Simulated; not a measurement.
# Mo4CdAs, r2SCAN: a self-consistent calculation at fixed positions

Program: an electronic-structure code (development build), plane waves with its own PAW datasets. The cell is a known structure type with other elements put in, then strained and with its atoms displaced. It was generated, and needn't be a real material.

## Input

Lengths are in Å, energies in eV and positions fractional. Keys for the starting density, mixing and convergence are left out.

```yaml
crystal:
  lattice:
    - [0.113315, 3.743187, 3.700444]
    - [3.797788, 0.063223, 3.750536]
    - [3.780825, 3.776316, 0.080186]
  atoms:
    - { symbol: Mo, position: [0.30746, 0.467439, 0.341897] }
    - { symbol: Mo, position: [0.853799, 0.369077, 0.384841] }
    - { symbol: Mo, position: [0.364609, 0.382743, 0.872162] }
    - { symbol: Mo, position: [0.427108, 0.852682, 0.394071] }
    - { symbol: Cd, position: [0.010135, 0.961938, 0.017773] }
    - { symbol: As, position: [0.779535, 0.74469, 0.7236] }
kpoints:
  mp_grid: { grid: [4, 4, 4], shift: [0.0, 0.0, 0.5] }
magnetization:
  spin_polarized: false
scf:
  occupations: { method: fermi_dirac }
  lower_state_search: "off"
hamiltonian:
  pseudopotentials: { kind: paw }
  xc: r2scan
basis:
  ecutwfc: 500
```

## Result

- Free energy: -32998.1190 eV per cell, -5499.6865 eV per atom (its zero depends on the PAW datasets)
- Energy extrapolated to zero smearing: -32998.0304 eV per cell
- Valence electrons: 91
- k-points at the start of the run: 32
- Spin: not polarised

Electrons near each atom are the smooth valence density's integral over a sphere (radii in Å: Mo 1.40, Cd 1.40, As 1.40). The spheres may overlap, only waves up to 11 Å⁻¹ are summed, and the values aren't ionic charges.

| Atom | Electrons |
|---|---|
| Mo 1 | 12.96 |
| Mo 2 | 13.03 |
| Mo 3 | 12.95 |
| Mo 4 | 13.00 |
| Cd 5 | 19.01 |
| As 6 | 14.03 |

Long-wave Fourier components of the smooth valence density, as its integral over the cell times exp(-iG·r), in electrons:

| h k l | d, Å | Re | Im |
|---|---|---|---|
| 1 1 1 | 4.388 | 3.72 | 4.81 |
| 0 1 0 | 4.291 | -3.20 | 7.60 |
| 0 0 1 | 4.264 | -0.14 | -4.26 |
| 1 0 0 | 4.214 | 5.02 | -2.85 |
| 0 1 1 | 3.730 | 7.61 | -0.94 |
| 1 0 1 | 3.727 | 3.64 | -5.11 |
| 1 1 0 | 3.684 | 4.93 | 4.54 |
| 1 1 2 | 2.671 | 21.2 | -3.53 |
| 1 2 1 | 2.668 | 22.1 | 9.36 |
| 2 1 1 | 2.630 | 20.9 | -9.51 |
| 0 1 -1 | 2.610 | 18.8 | -2.37 |
| 1 -1 0 | 2.603 | 18.1 | 3.08 |
| 1 0 -1 | 2.576 | 20.5 | -4.00 |
| 1 2 2 | 2.286 | 18.6 | 14.7 |

This state isn't known to be the ground state.
